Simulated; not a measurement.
# Se6PdTa2, LDA with spin-orbit coupling: a self-consistent calculation at fixed positions

Program: an electronic-structure code (development build), plane waves with its own PAW datasets. The cell is a known structure type with other elements put in, then strained and with its atoms displaced. It was generated, and needn't be a real material.

## Input

Lengths are in Å, energies in eV and positions fractional. Keys for the starting density, mixing and convergence are left out.

```yaml
crystal:
  lattice:
    - [0.003145, 3.497622, 0.021175]
    - [6.328751, -1.743147, 0.03852]
    - [-1.762486, 1.689146, -9.664923]
  atoms:
    - { symbol: Se, position: [0.01621, 0.784325, 0.774459] }
    - { symbol: Se, position: [0.042123, 0.212808, 0.232852] }
    - { symbol: Pd, position: [0.922064, 0.007868, 0.999514] }
    - { symbol: Se, position: [0.72929, 0.660151, 0.120792] }
    - { symbol: Se, position: [0.236557, 0.342829, 0.889484] }
    - { symbol: Ta, position: [0.349344, 0.91348, 0.285139] }
    - { symbol: Ta, position: [0.650313, 0.101955, 0.698491] }
    - { symbol: Se, position: [0.280774, 0.245376, 0.521647] }
    - { symbol: Se, position: [0.665626, 0.76616, 0.453207] }
kpoints:
  mp_grid: { grid: [5, 3, 2], shift: [0.0, 0.5, 0.0] }
magnetization:
  noncollinear: true
  spin_orbit: true
scf:
  occupations: { method: cold, width: 0.0393 }
hamiltonian:
  pseudopotentials: { kind: paw_fr }
  xc: lda
basis:
  ecutwfc: 420
```

## Result

- Free energy: -58559.5327 eV per cell, -6506.6147 eV per atom (its zero depends on the PAW datasets)
- Energy extrapolated to zero smearing: -58559.5324 eV per cell
- Valence electrons: 140
- k-points at the start of the run: 16
- Spin: spinor wavefunctions, with every site's spin moment under 0.01 μB

Electrons near each atom are the smooth valence density's integral over a sphere (radii in Å: Se 1.40, Pd 1.40, Ta 1.40). The spheres may overlap, only waves up to 11 Å⁻¹ are summed, and the values aren't ionic charges.

| Atom | Electrons |
|---|---|
| Se 1 | 14.94 |
| Se 2 | 15.05 |
| Pd 3 | 17.28 |
| Se 4 | 14.96 |
| Se 5 | 14.92 |
| Ta 6 | 11.04 |
| Ta 7 | 10.85 |
| Se 8 | 14.95 |
| Se 9 | 14.97 |

Long-wave Fourier components of the smooth valence density, as its integral over the cell times exp(-iG·r), in electrons:

| h k l | d, Å | Re | Im |
|---|---|---|---|
| 0 0 1 | 9.661 | 7.74 | -3.49 |
| 0 1 0 | 6.219 | 26.6 | -1.50 |
| 0 1 -1 | 5.740 | -6.88 | 1.93 |
| 0 1 1 | 4.834 | 3.81 | -0.37 |
| 0 0 2 | 4.830 | 0.06 | 3.29 |
| 0 1 -2 | 4.216 | -3.25 | -3.27 |
| 0 1 2 | 3.510 | -3.52 | -3.34 |
| 1 0 0 | 3.352 | 16.6 | 0.20 |
| 1 -1 1 | 3.339 | 20.7 | -3.12 |
| 1 -1 0 | 3.296 | 44.0 | 10.9 |
| 1 0 1 | 3.282 | 30.1 | 9.31 |
| 0 0 3 | 3.220 | -16.9 | -0.66 |
| 0 2 -1 | 3.136 | 32.9 | -2.02 |
| 0 2 0 | 3.109 | -34.2 | -0.25 |

This state isn't known to be the ground state.
